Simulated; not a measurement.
# LaRu2Si2, a composed functional: a self-consistent calculation at fixed positions

Program: an electronic-structure code (development build), plane waves with its own PAW datasets. The cell is a slab in vacuum. It was generated, and needn't be a real material.

## Input

Lengths are in Å, energies in eV and positions fractional. Keys for the starting density, mixing and convergence are left out.

```yaml
crystal:
  lattice:
    - [5.702312, 0.0, 0.0]
    - [1.485003, 3.937516, 0.0]
    - [0.0, 0.0, 20.08807938]
  atoms:
    - { symbol: La, position: [0.143924, 0.892501, 0.49998694] }
    - { symbol: Ru, position: [0.757883, 0.648399, 0.55631811] }
    - { symbol: Ru, position: [0.557141, 0.229785, 0.44283691] }
    - { symbol: Si, position: [0.454045, 0.28696, 0.57686348] }
    - { symbol: Si, position: [0.829913, 0.646745, 0.42313652] }
kpoints:
  mp_grid: { grid: [4, 5, 1], shift: [0.5, 0.5, 0.0] }
magnetization:
  spin_polarized: false
scf:
  occupations: { method: gaussian, width: 0.1303 }
  lower_state_search: "off"
hamiltonian:
  pseudopotentials: { kind: paw }
  xc: { exchange: { slater: 0.79, b88: 0.21 }, correlation: vwn5 }
efield:
  axis: 3
  dipole_correction: true
basis:
  ecutwfc: 420
```

## Result

- Free energy: -18959.1320 eV per cell, -3791.8264 eV per atom (its zero depends on the PAW datasets)
- Energy extrapolated to zero smearing: -18959.0992 eV per cell
- Valence electrons: 51
- k-points at the start of the run: 10
- Spin: not polarised

Electrons near each atom are the smooth valence density's integral over a sphere (radii in Å: La 1.40, Ru 1.40, Si 1.40). The spheres may overlap, only waves up to 11 Å⁻¹ are summed, and the values aren't ionic charges.

| Atom | Electrons |
|---|---|
| La 1 | 8.26 |
| Ru 2 | 14.85 |
| Ru 3 | 14.89 |
| Si 4 | 3.01 |
| Si 5 | 3.16 |

Long-wave Fourier components of the smooth valence density, as its integral over the cell times exp(-iG·r), in electrons:

| h k l | d, Å | Re | Im |
|---|---|---|---|
| 0 0 1 | 20.088 | -47.2 | -0.08 |
| 0 0 2 | 10.044 | 37.0 | 0.13 |
| 0 0 3 | 6.696 | -23.3 | -0.12 |
| 1 0 0 | 5.335 | -8.53 | 13.8 |
| 1 0 1 | 5.157 | 6.02 | -9.58 |
| 1 0 -1 | 5.157 | 9.14 | -15.3 |
| 0 0 4 | 5.022 | 9.59 | 0.05 |
| 1 0 2 | 4.712 | -1.90 | 3.13 |
| 1 0 -2 | 4.712 | -8.06 | 14.1 |
| 1 0 3 | 4.173 | -2.98 | 4.22 |
| 1 0 -3 | 4.173 | 5.86 | -10.9 |
| 0 0 5 | 4.018 | 1.59 | 0.06 |
| 0 1 0 | 3.938 | -2.52 | 1.14 |
| 1 1 0 | 3.892 | -3.39 | 5.22 |

This state isn't known to be the ground state.
